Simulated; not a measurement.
# Ba2YPd3O7, r2SCAN: a self-consistent calculation at fixed positions

Program: an electronic-structure code (development build), plane waves with its own PAW datasets. The cell is a known structure type with other elements put in, then strained and with its atoms displaced. It was generated, and needn't be a real material.

## Input

Lengths are in Å, energies in eV and positions fractional. Keys for the starting density, mixing and convergence are left out.

```yaml
crystal:
  lattice:
    - [3.860906, -0.02428, 0.00098]
    - [-0.024712, 3.908658, 0.017092]
    - [0.002992, 0.051241, 11.865938]
  atoms:
    - { symbol: Ba, position: [0.518618, 0.4729, 0.181141] }
    - { symbol: Ba, position: [0.492098, 0.511778, 0.821359] }
    - { symbol: "Y", position: [0.491449, 0.453932, 0.503739] }
    - { symbol: Pd, position: [0.971573, 0.986329, 0.999237] }
    - { symbol: Pd, position: [0.996932, 0.009786, 0.356312] }
    - { symbol: Pd, position: [0.977752, 0.9937, 0.643313] }
    - { symbol: O, position: [0.976023, 0.011694, 0.1653] }
    - { symbol: O, position: [0.958262, 0.978574, 0.838899] }
    - { symbol: O, position: [0.49456, 0.00804, 0.365779] }
    - { symbol: O, position: [0.526841, 0.003188, 0.618444] }
    - { symbol: O, position: [0.00947, 0.510034, 0.377145] }
    - { symbol: O, position: [0.99426, 0.483851, 0.621398] }
    - { symbol: O, position: [0.005927, 0.509537, 0.999477] }
kpoints:
  mp_grid: { grid: [5, 5, 2], shift: [0.0, 0.5, 0.0] }
magnetization:
  spin_polarized: false
scf:
  occupations: { method: fermi_dirac }
  lower_state_search: "off"
hamiltonian:
  pseudopotentials: { kind: paw }
  xc: r2scan
basis:
  ecutwfc: 500
```

## Result

- Free energy: -40730.8896 eV per cell, -3133.1454 eV per atom (its zero depends on the PAW datasets)
- Energy extrapolated to zero smearing: -40730.8056 eV per cell
- Valence electrons: 127
- k-points at the start of the run: 26
- Spin: not polarised

Electrons near each atom are the smooth valence density's integral over a sphere (radii in Å: Ba 1.40, Y 1.40, Pd 1.40, O 0.95). The spheres may overlap, only waves up to 11 Å⁻¹ are summed, and the values aren't ionic charges.

| Atom | Electrons |
|---|---|
| Ba 1 | 7.42 |
| Ba 2 | 7.41 |
| Y 3 | 8.90 |
| Pd 4 | 17.97 |
| Pd 5 | 17.95 |
| Pd 6 | 18.11 |
| O 7 | 5.69 |
| O 8 | 5.72 |
| O 9 | 5.80 |
| O 10 | 5.87 |
| O 11 | 5.77 |
| O 12 | 5.79 |
| O 13 | 5.73 |

Long-wave Fourier components of the smooth valence density, as its integral over the cell times exp(-iG·r), in electrons:

| h k l | d, Å | Re | Im |
|---|---|---|---|
| 0 0 1 | 11.866 | -11.4 | -0.30 |
| 0 0 2 | 5.933 | 8.54 | 0.05 |
| 0 0 3 | 3.955 | 30.6 | 2.64 |
| 0 1 0 | 3.908 | 29.5 | -1.50 |
| 1 0 0 | 3.861 | 38.9 | 7.00 |
| 0 1 1 | 3.722 | -3.23 | 3.35 |
| 0 1 -1 | 3.703 | 1.81 | 4.36 |
| 1 0 1 | 3.672 | 6.87 | 2.08 |
| 1 0 -1 | 3.671 | 10.9 | 1.92 |
| 0 1 2 | 3.277 | -4.57 | 0.17 |
| 0 1 -2 | 3.251 | -2.32 | -0.34 |
| 1 0 2 | 3.237 | 9.41 | 0.63 |
| 1 0 -2 | 3.235 | 3.81 | -0.10 |
| 0 0 4 | 2.966 | -23.3 | -1.92 |

This state isn't known to be the ground state.
